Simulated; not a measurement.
# Sb2Cs2H4O8, r2SCAN: a self-consistent calculation at fixed positions

Program: an electronic-structure code (development build), plane waves with its own PAW datasets. The cell is a known structure type with other elements put in, at an estimated volume. It was generated, and needn't be a real material.

## Input

Lengths are in Å, energies in eV and positions fractional. Keys for the starting density, mixing and convergence are left out.

```yaml
crystal:
  lattice:
    - [0.0, 5.611515, 3.97754]
    - [0.0, -5.611515, 3.97754]
    - [5.820247, 0.0, -3.97754]
  atoms:
    - { symbol: Sb, position: [0.0, 0.0, 0.0] }
    - { symbol: Sb, position: [0.75, 0.25, 0.5] }
    - { symbol: Cs, position: [0.4877, 0.4877, 0.0] }
    - { symbol: Cs, position: [0.2377, 0.7377, 0.5] }
    - { symbol: H, position: [0.0057, 0.6463, 0.9194] }
    - { symbol: H, position: [0.7269, 0.0863, 0.0806] }
    - { symbol: H, position: [0.8363, 0.9769, 0.5806] }
    - { symbol: H, position: [0.3963, 0.2557, 0.4194] }
    - { symbol: O, position: [0.2167, 0.2729, 0.2388] }
    - { symbol: O, position: [0.0341, 0.9779, 0.7612] }
    - { symbol: O, position: [0.7279, 0.2841, 0.2612] }
    - { symbol: O, position: [0.0229, 0.4667, 0.7388] }
    - { symbol: O, position: [0.0244, 0.7852, 0.0554] }
    - { symbol: O, position: [0.7298, 0.969, 0.9446] }
    - { symbol: O, position: [0.719, 0.9798, 0.4446] }
    - { symbol: O, position: [0.5352, 0.2744, 0.5554] }
kpoints:
  mp_grid: { grid: [3, 3, 3], shift: [0.5, 0.5, 0.5] }
magnetization:
  spin_polarized: false
scf:
  occupations: { method: fermi_dirac }
  lower_state_search: "off"
hamiltonian:
  pseudopotentials: { kind: paw }
  xc: r2scan
basis:
  ecutwfc: 500
```

## Result

- Free energy: -28978.1607 eV per cell, -1811.1350 eV per atom (its zero depends on the PAW datasets)
- Energy extrapolated to zero smearing: -28978.1607 eV per cell
- Valence electrons: 100
- k-points at the start of the run: 8
- Spin: not polarised

Electrons near each atom are the smooth valence density's integral over a sphere (radii in Å: Sb 1.40, Cs 1.40, H 0.66, O 0.95). The spheres may overlap, only waves up to 11 Å⁻¹ are summed, and the values aren't ionic charges.

| Atom | Electrons |
|---|---|
| Sb 1 | 15.87 |
| Sb 2 | 15.87 |
| Cs 3 | 6.69 |
| Cs 4 | 6.69 |
| H 5 | 0.90 |
| H 6 | 0.90 |
| H 7 | 0.90 |
| H 8 | 0.90 |
| O 9 | 5.86 |
| O 10 | 5.86 |
| O 11 | 5.86 |
| O 12 | 5.86 |
| O 13 | 6.07 |
| O 14 | 6.07 |
| O 15 | 6.07 |
| O 16 | 6.07 |

Long-wave Fourier components of the smooth valence density, as its integral over the cell times exp(-iG·r), in electrons:

| h k l | d, Å | Re | Im |
|---|---|---|---|
| 0 1 0 | 5.668 | 15.8 | -16.8 |
| 0 1 -1 | 5.668 | 16.8 | 15.8 |
| 1 0 0 | 5.668 | 16.8 | 15.8 |
| 1 0 -1 | 5.668 | 15.8 | -16.8 |
| 1 -1 1 | 4.040 | 32.0 | 0.00 |
| 1 -1 -1 | 4.040 | 32.0 | 0.00 |
| 0 1 1 | 3.330 | 1.25 | 16.5 |
| 0 1 -2 | 3.330 | 16.5 | -1.25 |
| 1 0 1 | 3.330 | 16.5 | -1.25 |
| 1 0 -2 | 3.330 | 1.25 | 16.5 |
| 1 1 0 | 3.284 | 25.8 | 19.7 |
| 1 1 -2 | 3.284 | 25.8 | 19.7 |
| 1 -2 0 | 3.251 | 16.5 | -0.27 |
| 1 -2 1 | 3.251 | 0.27 | 16.5 |

This state isn't known to be the ground state.
